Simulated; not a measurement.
# P2LaNi2SbTl, r2SCAN: a self-consistent calculation at fixed positions

Program: an electronic-structure code (development build), plane waves with its own PAW datasets. The cell is a stack of two films. It was generated, and needn't be a real material.

## Input

Lengths are in Å, energies in eV and positions fractional. Keys for the starting density, mixing and convergence are left out.

```yaml
crystal:
  lattice:
    - [3.864214, -0.016933, 0.041656]
    - [0.016933, -3.902528, 0.007779]
    - [0.097374, -0.018185, 9.131733]
  atoms:
    - { symbol: P, position: [0.072533, 0.862174, 0.195494] }
    - { symbol: P, position: [0.57086, 0.359141, 0.464099] }
    - { symbol: La, position: [0.587263, 0.367016, 0.067804] }
    - { symbol: Ni, position: [0.084907, 0.358221, 0.336954] }
    - { symbol: Ni, position: [0.594679, 0.851912, 0.326501] }
    - { symbol: Sb, position: [0.462657, 0.851155, 0.852095] }
    - { symbol: Tl, position: [0.963416, 0.360966, 0.64011] }
kpoints:
  mp_grid: { grid: [5, 5, 2], shift: [0.0, 0.0, 0.0] }
magnetization:
  spin_polarized: false
scf:
  occupations: { method: fermi_dirac }
  lower_state_search: "off"
hamiltonian:
  pseudopotentials: { kind: paw }
  xc: r2scan
basis:
  ecutwfc: 500
```

## Result

- Free energy: -37432.5446 eV per cell, -5347.5064 eV per atom (its zero depends on the PAW datasets)
- Energy extrapolated to zero smearing: -37432.4627 eV per cell
- Valence electrons: 85
- k-points at the start of the run: 26
- Spin: not polarised

Electrons near each atom are the smooth valence density's integral over a sphere (radii in Å: P 1.39, La 1.40, Ni 1.38, Sb 1.40, Tl 1.40). The spheres may overlap, only waves up to 11 Å⁻¹ are summed, and the values aren't ionic charges.

| Atom | Electrons |
|---|---|
| P 1 | 4.92 |
| P 2 | 5.06 |
| La 3 | 8.46 |
| Ni 4 | 18.06 |
| Ni 5 | 18.04 |
| Sb 6 | 13.24 |
| Tl 7 | 11.47 |

Long-wave Fourier components of the smooth valence density, as its integral over the cell times exp(-iG·r), in electrons:

| h k l | d, Å | Re | Im |
|---|---|---|---|
| 0 0 1 | 9.130 | -10.4 | -19.0 |
| 0 0 2 | 4.565 | -16.6 | 22.9 |
| 0 1 0 | 3.902 | -3.52 | -1.95 |
| 1 0 0 | 3.863 | -6.49 | 3.23 |
| 0 1 1 | 3.593 | 5.30 | 9.54 |
| 1 0 1 | 3.586 | -11.4 | -3.03 |
| 0 1 -1 | 3.583 | 7.83 | 7.17 |
| 1 0 -1 | 3.531 | -14.8 | 0.20 |
| 0 0 3 | 3.043 | 23.1 | 3.15 |
| 1 0 2 | 2.981 | 1.40 | -11.0 |
| 0 1 2 | 2.972 | -17.1 | 2.73 |
| 0 1 -2 | 2.961 | 7.35 | -15.5 |
| 1 0 -2 | 2.918 | -6.59 | 14.2 |
| 1 1 0 | 2.757 | -24.7 | -19.9 |

This state isn't known to be the ground state.
